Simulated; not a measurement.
# Cl2F2Rh2, r2SCAN: a self-consistent calculation at fixed positions

Program: an electronic-structure code (development build), plane waves with its own PAW datasets. The cell is a known structure type with other elements put in, at an estimated volume. It was generated, and needn't be a real material.

## Input

Lengths are in Å, energies in eV and positions fractional. Keys for the starting density, mixing and convergence are left out.

```yaml
crystal:
  lattice:
    - [3.897895, 0.0, 0.0]
    - [0.0, 3.897895, 0.0]
    - [0.0, 0.0, 6.397922]
  atoms:
    - { symbol: Cl, position: [0.25, 0.25, 0.6491] }
    - { symbol: Cl, position: [0.75, 0.75, 0.3509] }
    - { symbol: F, position: [0.75, 0.25, 0.0] }
    - { symbol: F, position: [0.25, 0.75, 0.0] }
    - { symbol: Rh, position: [0.25, 0.25, 0.20445] }
    - { symbol: Rh, position: [0.75, 0.75, 0.79555] }
kpoints:
  mp_grid: { grid: [5, 5, 3], shift: [0.0, 0.0, 0.0] }
magnetization:
  spin_polarized: false
scf:
  occupations: { method: fermi_dirac }
  lower_state_search: "off"
hamiltonian:
  pseudopotentials: { kind: paw }
  xc: r2scan
basis:
  ecutwfc: 500
```

## Result

- Free energy: -16612.2813 eV per cell, -2768.7135 eV per atom (its zero depends on the PAW datasets)
- Energy extrapolated to zero smearing: -16612.0122 eV per cell
- Valence electrons: 62
- k-points at the start of the run: 12
- Spin: not polarised

Electrons near each atom are the smooth valence density's integral over a sphere (radii in Å: Cl 1.28, F 0.96, Rh 1.40). The spheres may overlap, only waves up to 11 Å⁻¹ are summed, and the values aren't ionic charges.

| Atom | Electrons |
|---|---|
| Cl 1 | 6.10 |
| Cl 2 | 6.10 |
| F 3 | 6.65 |
| F 4 | 6.65 |
| Rh 5 | 15.54 |
| Rh 6 | 15.54 |

Long-wave Fourier components of the smooth valence density, as its integral over the cell times exp(-iG·r), in electrons:

| h k l | d, Å | Re | Im |
|---|---|---|---|
| 0 0 1 | 6.398 | 14.6 | 0.00 |
| 0 1 1 | 3.329 | -15.6 | 0.00 |
| 0 1 -1 | 3.329 | 15.6 | 0.00 |
| 1 0 1 | 3.329 | -15.6 | 0.00 |
| 1 0 -1 | 3.329 | 15.6 | 0.00 |
| 0 0 2 | 3.199 | -9.77 | 0.00 |
| 1 1 0 | 2.756 | -15.5 | 0.00 |
| 1 -1 0 | 2.756 | 15.5 | 0.00 |
| 1 1 1 | 2.531 | 7.74 | 0.00 |
| 1 1 -1 | 2.531 | 7.74 | 0.00 |
| 1 -1 1 | 2.531 | -7.74 | 0.00 |
| 1 -1 -1 | 2.531 | -7.74 | 0.00 |
| 0 1 2 | 2.473 | -14.3 | 0.00 |
| 0 1 -2 | 2.473 | 14.3 | 0.00 |

This state isn't known to be the ground state.
